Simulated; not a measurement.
# K4S4Mn2, a composed functional: a self-consistent calculation at fixed positions

Program: an electronic-structure code (development build), plane waves with its own PAW datasets. The cell is a known structure type with other elements put in, then strained and with its atoms displaced. It was generated, and needn't be a real material.

## Input

Lengths are in Å, energies in eV and positions fractional. Keys for the starting density, mixing and convergence are left out.

```yaml
crystal:
  lattice:
    - [-0.016117, 0.023837, 6.285953]
    - [7.064029, 0.037071, -0.017934]
    - [3.574198, 6.485099, -3.127528]
  atoms:
    - { symbol: K, position: [0.125657, 0.19658, 0.285991] }
    - { symbol: K, position: [0.858137, 0.803188, 0.718361] }
    - { symbol: K, position: [0.352326, 0.483364, 0.717441] }
    - { symbol: K, position: [0.647302, 0.506548, 0.297587] }
    - { symbol: S, position: [0.882003, 0.316158, 0.778603] }
    - { symbol: S, position: [0.09789, 0.703322, 0.211442] }
    - { symbol: S, position: [0.618482, 0.079879, 0.222124] }
    - { symbol: S, position: [0.406278, 0.90987, 0.786036] }
    - { symbol: Mn, position: [0.244253, 0.996221, 0.000423] }
    - { symbol: Mn, position: [0.764991, 0.005588, 0.003004] }
kpoints:
  mp_grid: { grid: [3, 3, 3], shift: [0.5, 0.5, 0.5] }
magnetization:
  spin_polarized: false
scf:
  occupations: { method: cold, width: 0.2213 }
  lower_state_search: "off"
hamiltonian:
  pseudopotentials: { kind: paw }
  xc: { exchange: { slater: 0.16, b88: 0.84 }, correlation: pbe }
basis:
  ecutwfc: 420
```

## Result

- Free energy: -17501.3312 eV per cell, -1750.1331 eV per atom (its zero depends on the PAW datasets)
- Energy extrapolated to zero smearing: -17501.3135 eV per cell
- Valence electrons: 90
- k-points at the start of the run: 14
- Spin: not polarised

Electrons near each atom are the smooth valence density's integral over a sphere (radii in Å: K 1.40, S 1.32, Mn 1.40). The spheres may overlap, only waves up to 11 Å⁻¹ are summed, and the values aren't ionic charges.

| Atom | Electrons |
|---|---|
| K 1 | 7.83 |
| K 2 | 7.84 |
| K 3 | 7.83 |
| K 4 | 7.83 |
| S 5 | 5.23 |
| S 6 | 5.26 |
| S 7 | 5.21 |
| S 8 | 5.20 |
| Mn 9 | 14.09 |
| Mn 10 | 14.20 |

Long-wave Fourier components of the smooth valence density, as its integral over the cell times exp(-iG·r), in electrons:

| h k l | d, Å | Re | Im |
|---|---|---|---|
| 0 0 1 | 6.478 | 24.7 | -0.02 |
| 0 1 1 | 6.229 | 22.3 | -0.62 |
| 0 1 0 | 6.175 | 22.3 | -0.12 |
| 1 0 0 | 5.672 | 2.62 | 1.54 |
| 1 0 -1 | 5.638 | 1.11 | 0.70 |
| 1 -1 -1 | 4.708 | 0.60 | 0.15 |
| 1 1 0 | 4.684 | 2.79 | -0.06 |
| 1 1 1 | 3.819 | -4.55 | -0.51 |
| 1 -1 -2 | 3.811 | -5.34 | -1.30 |
| 1 -1 0 | 3.806 | 6.33 | 0.30 |
| 1 1 -1 | 3.773 | 8.14 | 1.69 |
| 0 1 2 | 3.702 | 31.8 | -1.14 |
| 0 1 -1 | 3.667 | 32.7 | 1.38 |
| 1 0 1 | 3.572 | 2.33 | -1.54 |

This state isn't known to be the ground state.
